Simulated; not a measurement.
# Cd2Al4S8, PBE: a self-consistent calculation at fixed positions

Program: an electronic-structure code (development build), plane waves with its own PAW datasets. The cell is a known structure type with other elements put in, then strained and with its atoms displaced. It was generated, and needn't be a real material.

## Input

Lengths are in Å, energies in eV and positions fractional. Keys for the starting density, mixing and convergence are left out.

```yaml
crystal:
  lattice:
    - [-0.15575, 5.031175, 5.066167]
    - [5.214073, -0.191481, 5.101897]
    - [5.285282, 5.138115, -0.26269]
  atoms:
    - { symbol: Cd, position: [0.986873, 0.022659, 0.976044] }
    - { symbol: Cd, position: [0.253135, 0.252608, 0.239392] }
    - { symbol: Al, position: [0.62002, 0.629188, 0.635514] }
    - { symbol: Al, position: [0.134011, 0.612231, 0.628064] }
    - { symbol: Al, position: [0.623327, 0.643307, 0.122828] }
    - { symbol: Al, position: [0.64141, 0.123587, 0.63999] }
    - { symbol: S, position: [0.412522, 0.36686, 0.382977] }
    - { symbol: S, position: [0.452427, 0.853924, 0.839192] }
    - { symbol: S, position: [0.373514, 0.412387, 0.824787] }
    - { symbol: S, position: [0.851091, 0.435284, 0.853257] }
    - { symbol: S, position: [0.860575, 0.38636, 0.382464] }
    - { symbol: S, position: [0.868775, 0.846549, 0.861595] }
    - { symbol: S, position: [0.378782, 0.828886, 0.381518] }
    - { symbol: S, position: [0.876603, 0.849088, 0.424432] }
kpoints:
  mp_grid: { grid: [3, 3, 3], shift: [0.5, 0.5, 0.0] }
magnetization:
  spin_polarized: false
scf:
  occupations: { method: gaussian, width: 0.035 }
  lower_state_search: "off"
hamiltonian:
  pseudopotentials: { kind: paw }
  xc: pbe
basis:
  ecutwfc: 420
```

## Result

- Free energy: -25887.4811 eV per cell, -1849.1058 eV per atom (its zero depends on the PAW datasets)
- Energy extrapolated to zero smearing: -25887.4811 eV per cell
- Valence electrons: 100
- k-points at the start of the run: 14
- Spin: not polarised

Electrons near each atom are the smooth valence density's integral over a sphere (radii in Å: Cd 1.40, Al 1.40, S 1.32). The spheres may overlap, only waves up to 11 Å⁻¹ are summed, and the values aren't ionic charges.

| Atom | Electrons |
|---|---|
| Cd 1 | 18.70 |
| Cd 2 | 18.83 |
| Al 3 | 2.26 |
| Al 4 | 2.29 |
| Al 5 | 2.13 |
| Al 6 | 2.06 |
| S 7 | 5.39 |
| S 8 | 5.48 |
| S 9 | 5.47 |
| S 10 | 5.47 |
| S 11 | 5.39 |
| S 12 | 5.52 |
| S 13 | 5.41 |
| S 14 | 5.37 |

Long-wave Fourier components of the smooth valence density, as its integral over the cell times exp(-iG·r), in electrons:

| h k l | d, Å | Re | Im |
|---|---|---|---|
| 0 0 1 | 6.219 | 11.9 | -8.15 |
| 0 1 0 | 6.111 | 9.95 | -12.6 |
| 1 0 0 | 6.047 | 11.7 | -9.70 |
| 1 1 1 | 5.814 | 10.3 | 12.6 |
| 0 1 1 | 5.323 | -2.32 | -0.86 |
| 1 1 0 | 5.205 | -1.23 | -0.19 |
| 1 0 1 | 5.173 | -1.98 | 3.35 |
| 1 0 -1 | 3.806 | 31.7 | -1.06 |
| 0 1 -1 | 3.780 | 31.4 | -4.38 |
| 1 -1 0 | 3.744 | 31.0 | 3.31 |
| 1 1 2 | 3.677 | 30.6 | 5.79 |
| 1 2 1 | 3.643 | 31.2 | -2.36 |
| 2 1 1 | 3.567 | 30.5 | 5.33 |
| 0 1 2 | 3.236 | 12.4 | 15.3 |

This state isn't known to be the ground state.
